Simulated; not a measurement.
# F2Si2K2S8, a composed functional: a self-consistent calculation at fixed positions

Program: an electronic-structure code (development build), plane waves with its own PAW datasets. The cell is a known structure type with other elements put in, at an estimated volume. It was generated, and needn't be a real material.

## Input

Lengths are in Å, energies in eV and positions fractional. Keys for the starting density, mixing and convergence are left out.

```yaml
crystal:
  lattice:
    - [6.081541, 0.0, 0.0]
    - [0.0, 6.229179, 0.0]
    - [-2.482265, 0.0, 7.717453]
  atoms:
    - { symbol: F, position: [0.27007, 0.21137, 0.44926] }
    - { symbol: F, position: [0.72993, 0.71137, 0.55074] }
    - { symbol: Si, position: [0.7165, 0.1785, 0.32] }
    - { symbol: Si, position: [0.2835, 0.6785, 0.68] }
    - { symbol: K, position: [0.2251, 0.1914, 0.934] }
    - { symbol: K, position: [0.7749, 0.6914, 0.066] }
    - { symbol: S, position: [0.4811, 0.9418, 0.7095] }
    - { symbol: S, position: [0.5189, 0.4418, 0.2905] }
    - { symbol: S, position: [0.5205, 0.4424, 0.7267] }
    - { symbol: S, position: [0.4795, 0.9424, 0.2733] }
    - { symbol: S, position: [0.9116, 0.1777, 0.1645] }
    - { symbol: S, position: [0.0884, 0.6777, 0.8355] }
    - { symbol: S, position: [0.0858, 0.6324, 0.4343] }
    - { symbol: S, position: [0.9142, 0.1324, 0.5657] }
kpoints:
  mp_grid: { grid: [3, 3, 3], shift: [0.0, 0.0, 0.0] }
magnetization:
  spin_polarized: false
scf:
  occupations: { method: tetrahedron }
  lower_state_search: "off"
hamiltonian:
  pseudopotentials: { kind: paw }
  xc: { exchange: pbe, correlation: pbe }
basis:
  ecutwfc: 420
```

## Result

- Free energy: -13176.1866 eV per cell, -941.1562 eV per atom (its zero depends on the PAW datasets)
- Valence electrons: 88
- k-points at the start of the run: 10
- Spin: not polarised

Electrons near each atom are the smooth valence density's integral over a sphere (radii in Å: F 0.96, Si 1.40, K 1.40, S 1.32). The spheres may overlap, only waves up to 11 Å⁻¹ are summed, and the values aren't ionic charges.

| Atom | Electrons |
|---|---|
| F 1 | 6.50 |
| F 2 | 6.50 |
| Si 3 | 4.95 |
| Si 4 | 4.95 |
| K 5 | 7.87 |
| K 6 | 7.87 |
| S 7 | 5.25 |
| S 8 | 5.25 |
| S 9 | 5.26 |
| S 10 | 5.26 |
| S 11 | 5.38 |
| S 12 | 5.38 |
| S 13 | 5.21 |
| S 14 | 5.21 |

Long-wave Fourier components of the smooth valence density, as its integral over the cell times exp(-iG·r), in electrons:

| h k l | d, Å | Re | Im |
|---|---|---|---|
| 0 0 1 | 7.718 | -9.53 | 0.00 |
| 1 0 0 | 5.789 | -3.18 | 0.00 |
| 1 0 -1 | 5.512 | -4.14 | 0.00 |
| 0 1 1 | 4.847 | -6.86 | -2.09 |
| 0 1 -1 | 4.847 | 6.86 | 2.09 |
| 1 1 0 | 4.241 | -12.8 | -3.09 |
| 1 -1 0 | 4.241 | 12.8 | -3.09 |
| 1 1 -1 | 4.128 | -0.49 | -3.33 |
| 1 -1 -1 | 4.128 | 0.49 | -3.33 |
| 1 0 1 | 4.071 | 10.4 | 0.00 |
| 0 0 2 | 3.859 | 3.89 | 0.00 |
| 1 0 -2 | 3.791 | -4.66 | 0.00 |
| 1 1 1 | 3.408 | -1.60 | -2.26 |
| 1 -1 1 | 3.408 | 1.60 | -2.26 |

This state isn't known to be the ground state.
